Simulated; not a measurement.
# Mo4N2Cl, BLYP: a self-consistent calculation at fixed positions

Program: an electronic-structure code (development build), plane waves with its own PAW datasets. The cell is a crystal's, with a point defect. It was generated, and needn't be a real material.

## Input

Lengths are in Å, energies in eV and positions fractional. Keys for the starting density, mixing and convergence are left out.

```yaml
crystal:
  lattice:
    - [-0.003723, 4.765323, 0.115792]
    - [4.789386, -0.003723, -0.028521]
    - [2.419994, 2.270522, -4.410765]
  atoms:
    - { symbol: Mo, position: [0.263273, 0.306435, 0.46958] }
    - { symbol: Mo, position: [0.038049, 0.532418, 0.987806] }
    - { symbol: Mo, position: [0.534232, 0.996695, 0.025235] }
    - { symbol: Mo, position: [0.663466, 0.736443, 0.537513] }
    - { symbol: "N", position: [0.938065, 0.02497, 0.002767] }
    - { symbol: "N", position: [0.743478, 0.204048, 0.479991] }
    - { symbol: Cl, position: [0.59649, 0.527394, 0.047835] }
kpoints:
  mp_grid: { grid: [4, 4, 4], shift: [0.5, 0.5, 0.0] }
magnetization:
  spin_polarized: false
scf:
  occupations: { method: fermi_dirac, width: 0.1003 }
  lower_state_search: "off"
hamiltonian:
  pseudopotentials: { kind: paw }
  xc: blyp
basis:
  ecutwfc: 420
```

## Result

- Free energy: -21724.3191 eV per cell, -3103.4742 eV per atom (its zero depends on the PAW datasets)
- Energy extrapolated to zero smearing: -21724.2136 eV per cell
- Valence electrons: 73
- k-points at the start of the run: 32
- Spin: not polarised

Electrons near each atom are the smooth valence density's integral over a sphere (radii in Å: Mo 1.40, N 1.02, Cl 1.28). The spheres may overlap, only waves up to 11 Å⁻¹ are summed, and the values aren't ionic charges.

| Atom | Electrons |
|---|---|
| Mo 1 | 12.93 |
| Mo 2 | 12.98 |
| Mo 3 | 12.97 |
| Mo 4 | 12.56 |
| N 5 | 4.90 |
| N 6 | 4.77 |
| Cl 7 | 7.58 |

Long-wave Fourier components of the smooth valence density, as its integral over the cell times exp(-iG·r), in electrons:

| h k l | d, Å | Re | Im |
|---|---|---|---|
| 0 0 1 | 4.450 | 5.01 | -2.54 |
| 1 0 0 | 4.286 | -6.60 | 6.68 |
| 0 1 1 | 4.239 | -1.88 | 5.06 |
| 0 1 0 | 4.196 | -3.76 | -0.80 |
| 1 0 1 | 4.115 | 4.10 | 3.82 |
| 1 -1 0 | 3.378 | 2.16 | 9.71 |
| 1 1 1 | 3.375 | 2.25 | 2.90 |
| 1 -1 -1 | 2.749 | -17.7 | -3.55 |
| 1 1 0 | 2.724 | -16.7 | 2.89 |
| 1 1 2 | 2.655 | -19.6 | 3.96 |
| 1 -1 1 | 2.636 | -17.5 | -2.93 |
| 1 0 -1 | 2.575 | 6.02 | -0.75 |
| 0 1 2 | 2.536 | 4.87 | -3.04 |
| 0 1 -1 | 2.509 | 5.19 | 4.31 |

This state isn't known to be the ground state.
